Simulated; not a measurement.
# In3Tm, PBE: a self-consistent calculation at fixed positions

Program: an electronic-structure code (development build), plane waves with its own PAW datasets. The cell is a known structure type with other elements put in, then strained and with its atoms displaced. It was generated, and needn't be a real material.

## Input

Lengths are in Å, energies in eV and positions fractional. Keys for the starting density, mixing and convergence are left out.

```yaml
crystal:
  lattice:
    - [4.599857, 0.017225, 0.017396]
    - [0.017225, 4.660585, -0.019667]
    - [0.017396, -0.019667, 4.654463]
  atoms:
    - { symbol: In, position: [0.015262, 0.47592, 0.534694] }
    - { symbol: In, position: [0.51201, 0.03963, 0.514448] }
    - { symbol: In, position: [0.520147, 0.509971, 0.061826] }
    - { symbol: Tm, position: [0.025498, 0.958624, 0.024139] }
kpoints:
  mp_grid: { grid: [4, 4, 4], shift: [0.5, 0.0, 0.5] }
magnetization:
  spin_polarized: false
scf:
  occupations: { method: fermi_dirac }
  lower_state_search: "off"
hamiltonian:
  pseudopotentials: { kind: paw }
  xc: pbe
basis:
  ecutwfc: 420
```

## Result

- Free energy: -29706.3100 eV per cell, -7426.5775 eV per atom (its zero depends on the PAW datasets)
- Energy extrapolated to zero smearing: -29706.1233 eV per cell
- Valence electrons: 62
- k-points at the start of the run: 32
- Spin: not polarised

Electrons near each atom are the smooth valence density's integral over a sphere (radii in Å: In 1.40, Tm 1.40). The spheres may overlap, only waves up to 11 Å⁻¹ are summed, and the values aren't ionic charges.

| Atom | Electrons |
|---|---|
| In 1 | 11.45 |
| In 2 | 11.49 |
| In 3 | 11.48 |
| Tm 4 | 20.89 |

Long-wave Fourier components of the smooth valence density, as its integral over the cell times exp(-iG·r), in electrons:

| h k l | d, Å | Re | Im |
|---|---|---|---|
| 0 1 0 | 4.660 | 8.26 | 1.59 |
| 0 0 1 | 4.654 | 8.36 | -3.61 |
| 1 0 0 | 4.600 | 8.85 | -1.98 |
| 0 1 -1 | 3.307 | 6.98 | 8.29 |
| 1 1 0 | 3.286 | 8.58 | 2.26 |
| 1 0 1 | 3.284 | 8.91 | 0.11 |
| 0 1 1 | 3.279 | 9.53 | 7.51 |
| 1 -1 0 | 3.261 | 7.27 | -6.66 |
| 1 0 -1 | 3.259 | 8.68 | -3.10 |
| 1 -1 1 | 2.685 | 31.3 | -13.4 |
| 1 1 -1 | 2.685 | 34.0 | 5.26 |
| 1 1 1 | 2.684 | 33.2 | -8.29 |
| 1 -1 -1 | 2.657 | 33.6 | -0.17 |
| 0 2 0 | 2.330 | 27.9 | 4.83 |

This state isn't known to be the ground state.
